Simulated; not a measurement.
# H4Si4Ga4Ca4Sn, r2SCAN: a self-consistent calculation at fixed positions

Program: an electronic-structure code (development build), plane waves with its own PAW datasets. The cell is a crystal's, with a point defect. It was generated, and needn't be a real material.

## Input

Lengths are in Å, energies in eV and positions fractional. Keys for the starting density, mixing and convergence are left out.

```yaml
crystal:
  lattice:
    - [2.169407, 3.743855, -5.029164]
    - [-4.310363, 7.481609, 0.007681]
    - [4.324137, 0.013115, 5.032616]
  atoms:
    - { symbol: H, position: [0.337716, 0.477034, 0.296613] }
    - { symbol: H, position: [0.324095, 0.007841, 0.285616] }
    - { symbol: H, position: [0.893897, 0.242459, 0.829802] }
    - { symbol: H, position: [0.867738, 0.733713, 0.799165] }
    - { symbol: Si, position: [0.453397, 0.124382, 0.904542] }
    - { symbol: Si, position: [0.437342, 0.622037, 0.888704] }
    - { symbol: Si, position: [0.984162, 0.363348, 0.415734] }
    - { symbol: Si, position: [0.944885, 0.863938, 0.387386] }
    - { symbol: Ga, position: [0.057055, 0.126364, 0.616219] }
    - { symbol: Ga, position: [0.053971, 0.622597, 0.614464] }
    - { symbol: Ga, position: [0.580681, 0.384032, 0.120321] }
    - { symbol: Ga, position: [0.594558, 0.873441, 0.137977] }
    - { symbol: Ca, position: [0.011695, 0.01137, 0.031142] }
    - { symbol: Ca, position: [0.988649, 0.50213, 0.994909] }
    - { symbol: Ca, position: [0.515266, 0.247799, 0.488677] }
    - { symbol: Ca, position: [0.48428, 0.758968, 0.476465] }
    - { symbol: Sn, position: [0.187847, 0.434319, 0.717038] }
kpoints:
  mp_grid: { grid: [3, 3, 3], shift: [0.0, 0.0, 0.0] }
magnetization:
  spin_polarized: false
scf:
  occupations: { method: fermi_dirac }
  lower_state_search: "off"
hamiltonian:
  pseudopotentials: { kind: paw }
  xc: r2scan
basis:
  ecutwfc: 500
```

## Result

- Free energy: -31096.2151 eV per cell, -1829.1891 eV per atom (its zero depends on the PAW datasets)
- Energy extrapolated to zero smearing: -31096.1377 eV per cell
- Valence electrons: 126
- k-points at the start of the run: 14
- Spin: not polarised

Electrons near each atom are the smooth valence density's integral over a sphere (radii in Å: H 0.66, Si 1.40, Ga 1.40, Ca 1.40, Sn 1.40). The spheres may overlap, only waves up to 11 Å⁻¹ are summed, and the values aren't ionic charges.

| Atom | Electrons |
|---|---|
| H 1 | 0.62 |
| H 2 | 0.63 |
| H 3 | 0.64 |
| H 4 | 0.63 |
| Si 5 | 3.13 |
| Si 6 | 3.35 |
| Si 7 | 4.03 |
| Si 8 | 3.25 |
| Ga 9 | 12.08 |
| Ga 10 | 13.61 |
| Ga 11 | 11.99 |
| Ga 12 | 12.06 |
| Ca 13 | 8.34 |
| Ca 14 | 8.60 |
| Ca 15 | 8.41 |
| Ca 16 | 8.28 |
| Sn 17 | 13.99 |

Long-wave Fourier components of the smooth valence density, as its integral over the cell times exp(-iG·r), in electrons:

| h k l | d, Å | Re | Im |
|---|---|---|---|
| 0 1 0 | 7.940 | -11.9 | -5.56 |
| 0 0 1 | 6.018 | -3.71 | 7.16 |
| 1 0 0 | 6.013 | 7.23 | -8.02 |
| 1 1 0 | 5.453 | -8.75 | 7.03 |
| 0 1 -1 | 5.446 | -5.25 | 13.5 |
| 1 1 -1 | 5.294 | 10.1 | 6.17 |
| 1 0 -1 | 5.033 | -29.2 | -13.9 |
| 0 1 1 | 4.334 | 6.37 | -11.5 |
| 1 -1 0 | 4.327 | 0.35 | 10.7 |
| 0 2 0 | 3.970 | 7.53 | 6.67 |
| 1 2 -1 | 3.965 | -8.33 | -7.39 |
| 1 0 1 | 3.751 | 13.7 | 40.3 |
| 1 2 0 | 3.745 | 12.6 | -36.7 |
| 0 2 -1 | 3.739 | -1.15 | 16.3 |

This state isn't known to be the ground state.
